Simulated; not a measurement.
# O6HfNa2H6, PBE: a self-consistent calculation at fixed positions

Program: an electronic-structure code (development build), plane waves with its own PAW datasets. The cell is a slab in vacuum. It was generated, and needn't be a real material.

## Input

Lengths are in Å, energies in eV and positions fractional. Keys for the starting density, mixing and convergence are left out.

```yaml
crystal:
  lattice:
    - [9.696568, 0.0, 0.0]
    - [-1.731745, -5.52822, 0.0]
    - [0.0, 0.0, 20.25066228]
  atoms:
    - { symbol: O, position: [0.206221, 0.384111, 0.53431385] }
    - { symbol: O, position: [0.73188, 0.213991, 0.47918079] }
    - { symbol: O, position: [0.690375, 0.629811, 0.54961283] }
    - { symbol: O, position: [0.470053, 0.211832, 0.52441234] }
    - { symbol: O, position: [0.487389, 0.662496, 0.45393041] }
    - { symbol: O, position: [0.972325, 0.973317, 0.51507578] }
    - { symbol: Hf, position: [0.605085, 0.435176, 0.47268257] }
    - { symbol: Na, position: [0.083301, 0.660752, 0.51241042] }
    - { symbol: Na, position: [0.582332, 0.93081, 0.55067535] }
    - { symbol: H, position: [0.305677, 0.429651, 0.53319821] }
    - { symbol: H, position: [0.813232, 0.26542, 0.49014935] }
    - { symbol: H, position: [0.798749, 0.68667, 0.55055679] }
    - { symbol: H, position: [0.348701, 0.168564, 0.51927014] }
    - { symbol: H, position: [0.386639, 0.6169, 0.44932465] }
    - { symbol: H, position: [0.859926, 0.91242, 0.50103175] }
kpoints:
  mp_grid: { grid: [2, 3, 1], shift: [0.5, 0.5, 0.0] }
magnetization:
  spin_polarized: false
scf:
  occupations: { method: fermi_dirac }
hamiltonian:
  pseudopotentials: { kind: paw }
  xc: pbe
basis:
  ecutwfc: 420
efield:
  axis: 3
  dipole_correction: true
  amplitude: -0.104
```

## Result

- Free energy: -22195.0300 eV per cell, -1479.6687 eV per atom (its zero depends on the PAW datasets)
- Energy extrapolated to zero smearing: -22195.0276 eV per cell
- Valence electrons: 86
- k-points at the start of the run: 3
- Spin: not polarised

Electrons near each atom are the smooth valence density's integral over a sphere (radii in Å: O 0.95, Hf 1.40, Na 1.40, H 0.66). The spheres may overlap, only waves up to 11 Å⁻¹ are summed, and the values aren't ionic charges.

| Atom | Electrons |
|---|---|
| O 1 | 5.76 |
| O 2 | 6.06 |
| O 3 | 5.87 |
| O 4 | 5.82 |
| O 5 | 5.90 |
| O 6 | 5.59 |
| Hf 7 | 24.66 |
| Na 8 | 8.23 |
| Na 9 | 8.34 |
| H 10 | 1.21 |
| H 11 | 1.66 |
| H 12 | 0.95 |
| H 13 | 0.69 |
| H 14 | 1.12 |
| H 15 | 0.85 |

Long-wave Fourier components of the smooth valence density, as its integral over the cell times exp(-iG·r), in electrons:

| h k l | d, Å | Re | Im |
|---|---|---|---|
| 0 0 1 | 20.251 | -83.5 | 1.59 |
| 0 0 2 | 10.125 | 76.2 | -2.89 |
| 1 0 0 | 9.253 | -26.4 | 20.1 |
| 1 0 1 | 8.416 | 26.8 | -16.5 |
| 1 0 -1 | 8.416 | 23.4 | -22.2 |
| 1 0 2 | 6.830 | -25.2 | 11.8 |
| 1 0 -2 | 6.830 | -18.2 | 22.8 |
| 0 0 3 | 6.750 | -65.3 | 3.64 |
| 1 -1 0 | 5.529 | 11.2 | -12.6 |
| 0 1 0 | 5.528 | -20.8 | -4.02 |
| 1 0 3 | 5.453 | 21.8 | -6.39 |
| 1 0 -3 | 5.453 | 11.2 | -22.2 |
| 1 -1 1 | 5.334 | -13.3 | 12.1 |
| 1 -1 -1 | 5.334 | -8.15 | 13.5 |

This state isn't known to be the ground state.
